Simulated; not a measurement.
# F6Rb2V, a composed functional +U: a self-consistent calculation at fixed positions

Program: an electronic-structure code (development build), plane waves with its own PAW datasets. The cell is a known structure type with other elements put in, at an estimated volume. It was generated, and needn't be a real material.

## Input

Lengths are in Å, energies in eV and positions fractional. Keys for the starting density, mixing and convergence are left out.

```yaml
crystal:
  lattice:
    - [0.0, 4.250906, 4.250906]
    - [4.250906, 0.0, 4.250906]
    - [4.250906, 4.250906, 0.0]
  atoms:
    - { symbol: F, position: [0.805, 0.195, 0.195] }
    - { symbol: F, position: [0.195, 0.805, 0.195] }
    - { symbol: F, position: [0.195, 0.805, 0.805] }
    - { symbol: F, position: [0.805, 0.195, 0.805] }
    - { symbol: F, position: [0.195, 0.195, 0.805] }
    - { symbol: F, position: [0.805, 0.805, 0.195] }
    - { symbol: Rb, position: [0.25, 0.25, 0.25] }
    - { symbol: Rb, position: [0.75, 0.75, 0.75] }
    - { symbol: V, position: [0.0, 0.0, 0.0], spin: 2.0 }
kpoints:
  mp_grid: { grid: [4, 4, 4], shift: [0.0, 0.0, 0.0] }
magnetization:
  spin_polarized: true
scf:
  occupations: { method: fermi_dirac }
hamiltonian:
  pseudopotentials: { kind: paw }
  xc: { exchange: r2scan, correlation: pbe }
  hubbard:
    sites: [{ species: V, l: d, u: 5.31, j: 0.65 }]
    projectors: all-electron-ortho-atomic
total_charge: 2
basis:
  ecutwfc: 500
```

## Result

- Free energy: -14339.2439 eV per cell, -1593.2493 eV per atom (its zero depends on the PAW datasets)
- Energy extrapolated to zero smearing: -14339.1460 eV per cell
- Valence electrons: 71
- k-points at the start of the run: 8
- Spin: collinear
- Total spin moment of the cell: about -1.0 μB

Electrons near each atom are the smooth valence density's integral over a sphere (radii in Å: F 0.96, Rb 1.40, V 1.40). The spheres may overlap, only waves up to 11 Å⁻¹ are summed, and the values aren't ionic charges. The spin moments are the program's own, from other spheres that don't overlap.

| Atom | Electrons | Spin moment, μB |
|---|---|---|
| F 1 | 6.77 | -0.16 |
| F 2 | 6.77 | -0.16 |
| F 3 | 6.77 | -0.16 |
| F 4 | 6.77 | -0.16 |
| F 5 | 6.77 | -0.16 |
| F 6 | 6.77 | -0.16 |
| Rb 7 | 7.42 | 0.00 |
| Rb 8 | 7.42 | 0.00 |
| V 9 | 17.62 | 0.06 |

Eigenvalues of the Hubbard occupation matrices (spin up; spin down):

- V 9 3d: 0.24 0.24 0.24 0.35 0.35; 0.21 0.21 0.21 0.34 0.34

Long-wave Fourier components of the smooth valence density, as its integral over the cell times exp(-iG·r), in electrons:

| h k l | d, Å | Re | Im |
|---|---|---|---|
| 0 0 1 | 4.909 | 23.1 | 0.00 |
| 0 1 0 | 4.909 | 23.1 | 0.00 |
| 1 0 0 | 4.909 | 23.1 | 0.00 |
| 1 1 1 | 4.909 | 23.1 | 0.00 |
| 0 1 1 | 4.251 | 13.2 | 0.00 |
| 1 0 1 | 4.251 | 13.2 | 0.00 |
| 1 1 0 | 4.251 | 13.2 | 0.00 |
| 0 1 -1 | 3.006 | 10.6 | 0.00 |
| 1 0 -1 | 3.006 | 10.6 | 0.00 |
| 1 1 2 | 3.006 | 10.6 | 0.00 |
| 1 2 1 | 3.006 | 10.6 | 0.00 |
| 1 -1 0 | 3.006 | 10.6 | 0.00 |
| 2 1 1 | 3.006 | 10.6 | 0.00 |
| 0 1 2 | 2.563 | 5.26 | 0.00 |

This state isn't known to be the ground state.
